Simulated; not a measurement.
# LuRu2O4Cl, r2SCAN +U with spin-orbit coupling: a self-consistent calculation at fixed positions

Program: an electronic-structure code (development build), plane waves with its own PAW datasets. The cell is a known structure type with other elements put in, at an estimated volume. It was generated, and needn't be a real material.

## Input

Lengths are in Å, energies in eV and positions fractional. Keys for the starting density, mixing and convergence are left out.

```yaml
crystal:
  lattice:
    - [3.497017, 0.0, 0.0]
    - [0.0, 3.497017, 0.0]
    - [0.0, 0.0, 8.303686]
  atoms:
    - { symbol: Lu, position: [0.0, 0.0, 0.0] }
    - { symbol: Ru, position: [0.5, 0.5, 0.7293], spin: 2, spin_axis: [0.0, 0.0, 1.0] }
    - { symbol: Ru, position: [0.5, 0.5, 0.2707], spin: -2, spin_axis: [0.0, 0.0, 1.0] }
    - { symbol: O, position: [0.5, 0.0, 0.854] }
    - { symbol: O, position: [0.0, 0.5, 0.854] }
    - { symbol: O, position: [0.5, 0.0, 0.146] }
    - { symbol: O, position: [0.0, 0.5, 0.146] }
    - { symbol: Cl, position: [0.0, 0.0, 0.5] }
kpoints:
  mp_grid: { grid: [5, 5, 2], shift: [0.5, 0.5, 0.0] }
magnetization:
  noncollinear: true
  spin_orbit: true
scf:
  occupations: { method: methfessel_paxton, width: 0.082 }
hamiltonian:
  pseudopotentials: { kind: paw_fr }
  xc: r2scan
  hubbard:
    projectors: all-electron-ortho-atomic
    sites: [{ species: Ru, l: d, u_eff: 1.93 }]
basis:
  ecutwfc: 500
```

## Result

- Free energy: -29841.3017 eV per cell, -3730.1627 eV per atom (its zero depends on the PAW datasets)
- Energy extrapolated to zero smearing: -29841.3017 eV per cell
- Valence electrons: 88
- k-points at the start of the run: 12
- Spin: spinor wavefunctions
- Total spin moment of the cell: about (0.0, 0.0, 0.0) μB

Electrons near each atom are the smooth valence density's integral over a sphere (radii in Å: Lu 1.40, Ru 1.40, O 0.95, Cl 1.28). The spheres may overlap, only waves up to 11 Å⁻¹ are summed, and the values aren't ionic charges. The spin moments are the program's own, under a smooth weight round each atom that overlaps its neighbours', so an atom can show some of a neighbour's spin and they needn't add up to the total.

| Atom | Electrons | Spin moment (x, y, z), μB |
|---|---|---|
| Lu 1 | 23.75 | 0.00, 0.00, 0.00 |
| Ru 2 | 15.04 | 0.00, 0.00, 2.14 |
| Ru 3 | 15.04 | 0.00, 0.00, -2.14 |
| O 4 | 5.85 | 0.00, 0.00, 0.29 |
| O 5 | 5.85 | 0.00, 0.00, 0.29 |
| O 6 | 5.85 | 0.00, 0.00, -0.29 |
| O 7 | 5.85 | 0.00, 0.00, -0.29 |
| Cl 8 | 6.20 | 0.00, 0.00, 0.00 |

Eigenvalues of the Hubbard occupation matrices (spin and orbital together):

- Ru 2 4d: 0.17 0.21 0.21 0.38 0.53 0.96 0.97 0.98 0.98 0.99
- Ru 3 4d: 0.17 0.21 0.21 0.38 0.53 0.96 0.97 0.98 0.98 0.99

Long-wave Fourier components of the smooth valence density, as its integral over the cell times exp(-iG·r), in electrons:

| h k l | d, Å | Re | Im |
|---|---|---|---|
| 0 0 1 | 8.304 | 27.4 | 0.00 |
| 0 0 2 | 4.152 | -3.27 | 0.00 |
| 0 1 0 | 3.497 | 1.50 | 0.00 |
| 1 0 0 | 3.497 | 1.50 | 0.00 |
| 0 1 1 | 3.223 | 16.8 | 0.00 |
| 0 1 -1 | 3.223 | 16.8 | 0.00 |
| 1 0 1 | 3.223 | 16.8 | 0.00 |
| 1 0 -1 | 3.223 | 16.8 | 0.00 |
| 0 0 3 | 2.768 | 3.93 | 0.00 |
| 0 1 2 | 2.675 | 35.5 | 0.00 |
| 0 1 -2 | 2.675 | 35.5 | 0.00 |
| 1 0 2 | 2.675 | 35.5 | 0.00 |
| 1 0 -2 | 2.675 | 35.5 | 0.00 |
| 1 1 0 | 2.473 | 18.0 | 0.00 |

This state isn't known to be the ground state.
